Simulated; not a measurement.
# Pt6Eu2Ge2, LDA: a self-consistent calculation at fixed positions

Program: an electronic-structure code (development build), plane waves with its own PAW datasets. The cell is a known structure type with other elements put in, then strained and with its atoms displaced. It was generated, and needn't be a real material.

## Input

Lengths are in Å, energies in eV and positions fractional. Keys for the starting density, mixing and convergence are left out.

```yaml
crystal:
  lattice:
    - [5.909382, 0.020819, 0.037011]
    - [0.020819, 5.904941, -0.006674]
    - [0.034926, -0.006298, 5.561046]
  atoms:
    - { symbol: Pt, position: [0.004112, 0.498042, 0.139198] }
    - { symbol: Pt, position: [0.498, 0.003309, 0.871651] }
    - { symbol: Pt, position: [0.256971, 0.266227, 0.483821] }
    - { symbol: Pt, position: [0.265683, 0.74798, 0.505315] }
    - { symbol: Pt, position: [0.766888, 0.765045, 0.496343] }
    - { symbol: Pt, position: [0.733225, 0.249461, 0.498759] }
    - { symbol: Eu, position: [0.007183, 0.013372, 0.016008] }
    - { symbol: Eu, position: [0.493679, 0.505171, 0.998297] }
    - { symbol: Ge, position: [0.007829, 0.49281, 0.713146] }
    - { symbol: Ge, position: [0.489105, 0.995995, 0.260661] }
kpoints:
  mp_grid: { grid: [3, 3, 3], shift: [0.5, 0.0, 0.5] }
magnetization:
  spin_polarized: false
scf:
  occupations: { method: fermi_dirac, width: 0.0417 }
  lower_state_search: "off"
hamiltonian:
  pseudopotentials: { kind: paw }
  xc: lda
basis:
  ecutwfc: 420
```

## Result

- Free energy: -99026.4881 eV per cell, -9902.6488 eV per atom (its zero depends on the PAW datasets)
- Energy extrapolated to zero smearing: -99026.1741 eV per cell
- Valence electrons: 170
- k-points at the start of the run: 14
- Spin: not polarised

Electrons near each atom are the smooth valence density's integral over a sphere (radii in Å: Pt 1.40, Eu 1.40, Ge 1.40). The spheres may overlap, only waves up to 11 Å⁻¹ are summed, and the values aren't ionic charges.

| Atom | Electrons |
|---|---|
| Pt 1 | 17.07 |
| Pt 2 | 17.19 |
| Pt 3 | 17.06 |
| Pt 4 | 17.01 |
| Pt 5 | 16.96 |
| Pt 6 | 16.98 |
| Eu 7 | 14.70 |
| Eu 8 | 14.70 |
| Ge 9 | 13.63 |
| Ge 10 | 13.89 |

Long-wave Fourier components of the smooth valence density, as its integral over the cell times exp(-iG·r), in electrons:

| h k l | d, Å | Re | Im |
|---|---|---|---|
| 1 0 0 | 5.909 | -2.21 | -3.36 |
| 0 1 0 | 5.905 | -0.30 | -1.49 |
| 0 0 1 | 5.561 | -16.8 | -3.79 |
| 1 1 0 | 4.192 | -25.3 | 2.84 |
| 1 -1 0 | 4.162 | -25.4 | 2.77 |
| 1 0 1 | 4.075 | -1.60 | -0.72 |
| 0 1 -1 | 4.053 | 3.50 | 2.21 |
| 0 1 1 | 4.043 | 1.74 | -4.01 |
| 1 0 -1 | 4.024 | 0.26 | -1.73 |
| 1 1 1 | 3.359 | 6.69 | -3.84 |
| 1 -1 1 | 3.349 | 7.09 | -1.56 |
| 1 1 -1 | 3.336 | 8.25 | -6.97 |
| 1 -1 -1 | 3.316 | 8.41 | 2.22 |
| 2 0 0 | 2.954 | 17.2 | 3.03 |

This state isn't known to be the ground state.
